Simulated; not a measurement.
# ZnTb, a composed functional: a self-consistent calculation at fixed positions

Program: an electronic-structure code (development build), plane waves with its own PAW datasets. The cell matches entry 1540130 of the Crystallography Open Database, at 1.012 times its volume per atom.

## Input

Lengths are in Å, energies in eV and positions fractional. Keys for the starting density, mixing and convergence are left out.

```yaml
crystal:
  lattice:
    - [3.59012767, 0.0, 0.0]
    - [0.0, 3.59012767, 0.0]
    - [0.0, 0.0, 3.59012767]
  atoms:
    - { symbol: Zn, position: [0.5, 0.5, 0.5] }
    - { symbol: Tb, position: [0.0, 0.0, 0.0] }
kpoints:
  mp_grid: { grid: [5, 5, 5], shift: [0.0, 0.0, 0.0] }
magnetization:
  spin_polarized: false
scf:
  occupations: { method: fermi_dirac, width: 0.045 }
  lower_state_search: "off"
hamiltonian:
  pseudopotentials: { kind: paw }
  xc: { exchange: rpbe, correlation: vwn5 }
basis:
  ecutwfc: 420
```

## Result

- Free energy: -13384.4663 eV per cell, -6692.2332 eV per atom (its zero depends on the PAW datasets)
- Energy extrapolated to zero smearing: -13384.4322 eV per cell
- Valence electrons: 31
- k-points at the start of the run: 10
- Spin: not polarised

Electrons near each atom are the smooth valence density's integral over a sphere (radii in Å: Zn 1.40, Tb 1.40). The spheres may overlap, only waves up to 11 Å⁻¹ are summed, and the values aren't ionic charges.

| Atom | Electrons |
|---|---|
| Zn 1 | 11.25 |
| Tb 2 | 16.97 |

Long-wave Fourier components of the smooth valence density, as its integral over the cell times exp(-iG·r), in electrons:

| h k l | d, Å | Re | Im |
|---|---|---|---|
| 0 0 1 | 3.590 | 3.87 | 0.00 |
| 0 1 0 | 3.590 | 3.87 | 0.00 |
| 1 0 0 | 3.590 | 3.87 | 0.00 |
| 0 1 1 | 2.539 | 17.8 | 0.00 |
| 0 1 -1 | 2.539 | 17.8 | 0.00 |
| 1 0 1 | 2.539 | 17.8 | 0.00 |
| 1 0 -1 | 2.539 | 17.8 | 0.00 |
| 1 1 0 | 2.539 | 17.8 | 0.00 |
| 1 -1 0 | 2.539 | 17.8 | 0.00 |
| 1 1 1 | 2.073 | 1.73 | 0.00 |
| 1 1 -1 | 2.073 | 1.73 | 0.00 |
| 1 -1 1 | 2.073 | 1.73 | 0.00 |
| 1 -1 -1 | 2.073 | 1.73 | 0.00 |
| 0 0 2 | 1.795 | 12.4 | 0.00 |

A later search on this cell and these settings reached a state 69 meV per atom lower, so the state above isn't the ground state.
